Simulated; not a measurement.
# F6PtMn, PBE with spin-orbit coupling: a self-consistent calculation at fixed positions

Program: an electronic-structure code (development build), plane waves with its own PAW datasets. The cell is strained, with displaced atoms. It was generated, and needn't be a real material.

## Input

Lengths are in Å, energies in eV and positions fractional. Keys for the starting density, mixing and convergence are left out.

```yaml
crystal:
  lattice:
    - [5.163394, 0.059157, 0.020549]
    - [-2.530466, 4.433829, -0.019687]
    - [-0.015005, -2.98573, 4.717428]
  atoms:
    - { symbol: F, position: [0.248926, 0.921664, 0.776522] }
    - { symbol: F, position: [0.873473, 0.124838, 0.761505] }
    - { symbol: F, position: [0.648304, 0.507105, 0.773179] }
    - { symbol: F, position: [0.756624, 0.120932, 0.235523] }
    - { symbol: F, position: [0.129113, 0.86893, 0.250103] }
    - { symbol: F, position: [0.349825, 0.454128, 0.219893] }
    - { symbol: Pt, position: [0.996931, 0.984662, 0.985882] }
    - { symbol: Mn, position: [0.487551, 0.982076, 0.486571] }
kpoints:
  mp_grid: { grid: [4, 5, 4], shift: [0.0, 0.0, 0.5] }
magnetization:
  noncollinear: true
  spin_orbit: true
scf:
  occupations: { method: fermi_dirac }
hamiltonian:
  pseudopotentials: { kind: paw_fr }
  xc: pbe
basis:
  ecutwfc: 420
```

## Result

- Free energy: -21301.1420 eV per cell, -2662.6427 eV per atom (its zero depends on the PAW datasets)
- Energy extrapolated to zero smearing: -21301.0090 eV per cell
- Valence electrons: 75
- k-points at the start of the run: 40
- Spin: spinor wavefunctions, with every site's spin moment under 0.01 μB

Electrons near each atom are the smooth valence density's integral over a sphere (radii in Å: F 0.96, Pt 1.40, Mn 1.40). The spheres may overlap, only waves up to 11 Å⁻¹ are summed, and the values aren't ionic charges.

| Atom | Electrons |
|---|---|
| F 1 | 6.82 |
| F 2 | 6.71 |
| F 3 | 6.75 |
| F 4 | 6.70 |
| F 5 | 6.70 |
| F 6 | 6.74 |
| Pt 7 | 17.82 |
| Mn 8 | 14.38 |

Long-wave Fourier components of the smooth valence density, as its integral over the cell times exp(-iG·r), in electrons:

| h k l | d, Å | Re | Im |
|---|---|---|---|
| 0 0 1 | 4.711 | 5.81 | 0.13 |
| 1 0 0 | 4.306 | 3.02 | -0.77 |
| 0 1 -1 | 4.261 | 1.22 | -1.51 |
| 1 -1 0 | 4.212 | 2.71 | -2.44 |
| 1 0 -1 | 3.796 | 29.4 | -1.04 |
| 1 -1 1 | 3.766 | 30.4 | 1.30 |
| 0 1 0 | 3.766 | 30.0 | -0.10 |
| 1 0 1 | 2.789 | 13.3 | 2.18 |
| 0 1 -2 | 2.776 | 15.5 | -0.90 |
| 1 -1 -1 | 2.749 | 14.7 | -3.31 |
| 1 1 -1 | 2.604 | 3.92 | 1.21 |
| 2 -1 0 | 2.581 | 4.20 | -0.81 |
| 1 -2 1 | 2.552 | 6.81 | 1.14 |
| 1 -1 2 | 2.392 | 2.11 | 0.27 |

A later search on this cell and these settings reached a state 338 meV per atom lower, so the state above isn't the ground state.
